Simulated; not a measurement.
# F2Au2Eu2, a composed functional: a self-consistent calculation at fixed positions

Program: an electronic-structure code (development build), plane waves with its own PAW datasets. The cell is a known structure type with other elements put in, at an estimated volume. It was generated, and needn't be a real material.

## Input

Lengths are in Å, energies in eV and positions fractional. Keys for the starting density, mixing and convergence are left out.

```yaml
crystal:
  lattice:
    - [2.180809, 3.77727, 0.0]
    - [-2.180809, 3.77727, 0.0]
    - [0.0, 0.0, 7.927328]
  atoms:
    - { symbol: F, position: [0.3333, 0.3334, 0.25] }
    - { symbol: F, position: [0.6666, 0.6667, 0.75] }
    - { symbol: Au, position: [0.3333, 0.3334, 0.75] }
    - { symbol: Au, position: [0.6666, 0.6667, 0.25] }
    - { symbol: Eu, position: [0.0, 0.0, 0.0] }
    - { symbol: Eu, position: [0.0, 0.0, 0.5] }
kpoints:
  mp_grid: { grid: [3, 3, 1], shift: [0, 0, 0] }
magnetization:
  spin_polarized: false
scf:
  occupations: { method: fermi_dirac }
hamiltonian:
  pseudopotentials: { kind: paw }
  xc: { preset: r2scan0, exx: 0.11 }
basis:
  ecutwfc: 500
```

## Result

The hybrid ran on the mesh above. Its free energy and density were then corrected to a 5×5×3 mesh, by adding the change that an r2SCAN run showed between the two meshes.

- Free energy: -45487.7423 eV per cell, -7581.2904 eV per atom (its zero depends on the PAW datasets)
- Valence electrons: 86
- Spin: not polarised

Electrons near each atom are the smooth valence density's integral over a sphere (radii in Å: F 0.96, Au 1.40, Eu 1.40). The spheres may overlap, only waves up to 11 Å⁻¹ are summed, and the values aren't ionic charges.

| Atom | Electrons |
|---|---|
| F 1 | 6.68 |
| F 2 | 6.68 |
| Au 3 | 17.89 |
| Au 4 | 17.89 |
| Eu 5 | 14.55 |
| Eu 6 | 14.55 |

Long-wave Fourier components of the smooth valence density, as its integral over the cell times exp(-iG·r), in electrons:

| h k l | d, Å | Re | Im |
|---|---|---|---|
| 0 0 2 | 3.964 | -17.6 | 0.00 |
| 0 1 0 | 3.777 | 2.67 | 0.01 |
| 1 0 0 | 3.777 | 2.66 | -0.01 |
| 1 1 0 | 3.777 | 2.68 | 0.00 |
| 0 1 1 | 3.410 | 12.5 | 0.00 |
| 0 1 -1 | 3.410 | -12.5 | 0.00 |
| 1 0 1 | 3.410 | 12.5 | 0.00 |
| 1 0 -1 | 3.410 | -12.5 | 0.00 |
| 1 1 1 | 3.410 | -12.5 | 0.00 |
| 1 1 -1 | 3.410 | 12.5 | 0.00 |
| 0 1 2 | 2.735 | 33.6 | -0.01 |
| 0 1 -2 | 2.735 | 33.6 | -0.01 |
| 1 0 2 | 2.735 | 33.6 | 0.01 |
| 1 0 -2 | 2.735 | 33.6 | 0.01 |

This state isn't known to be the ground state.
